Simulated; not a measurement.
# Au2Cu2F8, PBE: a self-consistent calculation at fixed positions

Program: an electronic-structure code (development build), plane waves with its own PAW datasets. The cell is a known structure type with other elements put in, at an estimated volume. It was generated, and needn't be a real material.

## Input

Lengths are in Å, energies in eV and positions fractional. Keys for the starting density, mixing and convergence are left out.

```yaml
crystal:
  lattice:
    - [3.44766008, 3.44766008, 0.0]
    - [3.44766008, -3.44766008, 0.0]
    - [0.0, 0.0, 6.08354483]
  atoms:
    - { symbol: Au, position: [0.0, 0.0, 0.0] }
    - { symbol: Au, position: [0.5, 0.5, 0.0] }
    - { symbol: Cu, position: [0.0, 0.5, 0.5], spin: 1.0 }
    - { symbol: Cu, position: [0.5, 0.0, 0.5], spin: 1.0 }
    - { symbol: F, position: [0.25, 0.25, 0.5] }
    - { symbol: F, position: [0.75, 0.75, 0.5] }
    - { symbol: F, position: [0.25, 0.75, 0.5] }
    - { symbol: F, position: [0.75, 0.25, 0.5] }
    - { symbol: F, position: [0.0, 0.5, 0.215] }
    - { symbol: F, position: [0.5, 0.0, 0.215] }
    - { symbol: F, position: [0.0, 0.5, 0.785] }
    - { symbol: F, position: [0.5, 0.0, 0.785] }
kpoints:
  mp_grid: { grid: [4, 4, 3], shift: [0.5, 0.5, 0.5] }
magnetization:
  spin_polarized: true
scf:
  occupations: { method: fermi_dirac }
hamiltonian:
  pseudopotentials: { kind: paw }
  xc: pbe
basis:
  ecutwfc: 420
```

## Result

- Free energy: -46001.3484 eV per cell, -3833.4457 eV per atom (its zero depends on the PAW datasets)
- Energy extrapolated to zero smearing: -46001.3260 eV per cell
- Valence electrons: 132
- k-points at the start of the run: 24 (the crystal's symmetry wasn't imposed)
- Spin: collinear
- Total spin moment of the cell: about 0.0 μB

Electrons near each atom are the smooth valence density's integral over a sphere (radii in Å: Au 1.40, Cu 1.40, F 0.96). The spheres may overlap, only waves up to 11 Å⁻¹ are summed, and the values aren't ionic charges. The spin moments are the program's own, from other spheres that don't overlap.

| Atom | Electrons | Spin moment, μB |
|---|---|---|
| Au 1 | 17.39 | 0.00 |
| Au 2 | 17.39 | 0.00 |
| Cu 3 | 22.14 | -0.59 |
| Cu 4 | 22.14 | 0.59 |
| F 5 | 6.88 | 0.00 |
| F 6 | 6.88 | 0.00 |
| F 7 | 6.88 | 0.00 |
| F 8 | 6.88 | 0.00 |
| F 9 | 6.71 | -0.07 |
| F 10 | 6.71 | 0.07 |
| F 11 | 6.71 | -0.07 |
| F 12 | 6.71 | 0.07 |

Long-wave Fourier components of the smooth valence density, as its integral over the cell times exp(-iG·r), in electrons:

| h k l | d, Å | Re | Im |
|---|---|---|---|
| 0 0 1 | 6.083 | -22.2 | 0.00 |
| 1 -1 0 | 3.448 | -27.2 | 0.00 |
| 1 1 0 | 3.448 | -27.2 | 0.00 |
| 0 0 2 | 3.042 | 54.5 | 0.00 |
| 1 -1 1 | 2.999 | 47.2 | 0.00 |
| 1 -1 -1 | 2.999 | 47.2 | 0.00 |
| 1 1 1 | 2.999 | 47.2 | 0.00 |
| 1 1 -1 | 2.999 | 47.2 | 0.00 |
| 0 2 0 | 2.438 | 44.7 | 0.00 |
| 2 0 0 | 2.438 | 44.7 | 0.00 |
| 1 1 2 | 2.281 | 9.28 | 0.00 |
| 1 1 -2 | 2.281 | 9.28 | 0.00 |
| 1 -1 2 | 2.281 | 9.28 | 0.00 |
| 1 -1 -2 | 2.281 | 9.28 | 0.00 |

This state isn't known to be the ground state.
